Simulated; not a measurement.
# LuBRh3, a composed functional: a self-consistent calculation at fixed positions

Program: an electronic-structure code (development build), plane waves with its own PAW datasets. The cell is a known structure type with other elements put in, at an estimated volume. It was generated, and needn't be a real material.

## Input

Lengths are in Å, energies in eV and positions fractional. Keys for the starting density, mixing and convergence are left out.

```yaml
crystal:
  lattice:
    - [4.192642, 0.0, 0.0]
    - [0.0, 4.192642, 0.0]
    - [0.0, 0.0, 4.192642]
  atoms:
    - { symbol: Lu, position: [0.0, 0.0, 0.0] }
    - { symbol: B, position: [0.5, 0.5, 0.5] }
    - { symbol: Rh, position: [0.0, 0.5, 0.5] }
    - { symbol: Rh, position: [0.5, 0.0, 0.5] }
    - { symbol: Rh, position: [0.5, 0.5, 0.0] }
kpoints:
  mp_grid: { grid: [3, 3, 3], shift: [0, 0, 0] }
magnetization:
  spin_polarized: false
scf:
  occupations: { method: cold, width: 0.2485 }
hamiltonian:
  pseudopotentials: { kind: paw }
  xc: { exchange: pbesol, correlation: pbesol, exx: { coeff: 0.052 } }
basis:
  ecutwfc: 420
```

## Result

The hybrid ran on the mesh above. Its free energy and density were then corrected to a 4×4×4 mesh, by adding the change that a PBEsol run showed between the two meshes.

- Free energy: -33803.2567 eV per cell, -6760.6513 eV per atom (its zero depends on the PAW datasets)
- Valence electrons: 79
- k-points at the start of the run: 4
- Spin: not polarised

Electrons near each atom are the smooth valence density's integral over a sphere (radii in Å: Lu 1.40, B 1.15, Rh 1.40). The spheres may overlap, only waves up to 11 Å⁻¹ are summed, and the values aren't ionic charges.

| Atom | Electrons |
|---|---|
| Lu 1 | 22.93 |
| B 2 | 3.42 |
| Rh 3 | 16.44 |
| Rh 4 | 16.44 |
| Rh 5 | 16.44 |

Long-wave Fourier components of the smooth valence density, as its integral over the cell times exp(-iG·r), in electrons:

| h k l | d, Å | Re | Im |
|---|---|---|---|
| 0 0 1 | 4.193 | 4.89 | 0.00 |
| 0 1 0 | 4.193 | 4.89 | 0.00 |
| 1 0 0 | 4.193 | 4.89 | 0.00 |
| 0 1 1 | 2.965 | 7.74 | 0.00 |
| 0 1 -1 | 2.965 | 7.74 | 0.00 |
| 1 0 1 | 2.965 | 7.74 | 0.00 |
| 1 0 -1 | 2.965 | 7.74 | 0.00 |
| 1 1 0 | 2.965 | 7.74 | 0.00 |
| 1 -1 0 | 2.965 | 7.74 | 0.00 |
| 1 1 1 | 2.421 | 39.8 | 0.00 |
| 1 1 -1 | 2.421 | 39.8 | 0.00 |
| 1 -1 1 | 2.421 | 39.8 | 0.00 |
| 1 -1 -1 | 2.421 | 39.8 | 0.00 |
| 0 0 2 | 2.096 | 35.1 | 0.00 |

This state isn't known to be the ground state.
